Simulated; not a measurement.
# O6Ca2Pt2, a composed functional: a self-consistent calculation at fixed positions

Program: an electronic-structure code (development build), plane waves with its own PAW datasets. The cell matches entry 4343862 of the Crystallography Open Database, at 1.042 times its volume per atom.

## Input

Lengths are in Å, energies in eV and positions fractional. Keys for the starting density, mixing and convergence are left out.

```yaml
crystal:
  lattice:
    - [1.58303332, 5.02402223, 0.0]
    - [1.58303332, -5.02402223, 0.0]
    - [0.0, 0.0, -7.44672416]
  atoms:
    - { symbol: O, position: [0.916, 0.084, 0.75] }
    - { symbol: O, position: [0.084, 0.916, 0.25] }
    - { symbol: Ca, position: [0.2508, 0.7492, 0.75] }
    - { symbol: Ca, position: [0.7492, 0.2508, 0.25] }
    - { symbol: O, position: [0.6245, 0.3755, 0.9553] }
    - { symbol: O, position: [0.3755, 0.6245, 0.4553] }
    - { symbol: O, position: [0.3755, 0.6245, 0.0447] }
    - { symbol: O, position: [0.6245, 0.3755, 0.5447] }
    - { symbol: Pt, position: [0.0, 0.0, 0.0] }
    - { symbol: Pt, position: [0.0, 0.0, 0.5] }
kpoints:
  mp_grid: { grid: [6, 6, 3], shift: [0.0, 0.0, 0.5] }
magnetization:
  spin_polarized: false
scf:
  occupations: { method: fermi_dirac, width: 0.1025 }
  lower_state_search: "off"
hamiltonian:
  pseudopotentials: { kind: paw }
  xc:
    exchange: { pbe: { weight: 1.0, kappa: 1.099, mu: 0.1406 } }
    correlation: pbe
basis:
  ecutwfc: 420
```

## Result

- Free energy: -31762.2499 eV per cell, -3176.2250 eV per atom (its zero depends on the PAW datasets)
- Energy extrapolated to zero smearing: -31762.2492 eV per cell
- Valence electrons: 92
- k-points at the start of the run: 26
- Spin: not polarised

Electrons near each atom are the smooth valence density's integral over a sphere (radii in Å: O 0.95, Ca 1.40, Pt 1.40). The spheres may overlap, only waves up to 11 Å⁻¹ are summed, and the values aren't ionic charges.

| Atom | Electrons |
|---|---|
| O 1 | 5.68 |
| O 2 | 5.68 |
| Ca 3 | 8.61 |
| Ca 4 | 8.61 |
| O 5 | 5.65 |
| O 6 | 5.65 |
| O 7 | 5.65 |
| O 8 | 5.65 |
| Pt 9 | 17.36 |
| Pt 10 | 17.36 |

Long-wave Fourier components of the smooth valence density, as its integral over the cell times exp(-iG·r), in electrons:

| h k l | d, Å | Re | Im |
|---|---|---|---|
| 1 -1 0 | 5.024 | 19.2 | 0.00 |
| 1 -1 1 | 4.165 | -3.48 | 0.00 |
| 1 -1 -1 | 4.165 | 3.48 | 0.00 |
| 0 0 2 | 3.723 | 18.6 | 0.00 |
| 0 1 0 | 3.020 | 16.3 | 0.00 |
| 1 0 0 | 3.020 | 16.3 | 0.00 |
| 1 -1 2 | 2.991 | 28.1 | 0.00 |
| 1 -1 -2 | 2.991 | 28.1 | 0.00 |
| 0 1 1 | 2.798 | -3.03 | 0.00 |
| 0 1 -1 | 2.798 | 3.03 | 0.00 |
| 1 0 1 | 2.798 | 3.03 | 0.00 |
| 1 0 -1 | 2.798 | -3.03 | 0.00 |
| 2 -2 0 | 2.512 | 7.61 | 0.00 |
| 2 -2 1 | 2.380 | -6.00 | 0.00 |

This state isn't known to be the ground state.
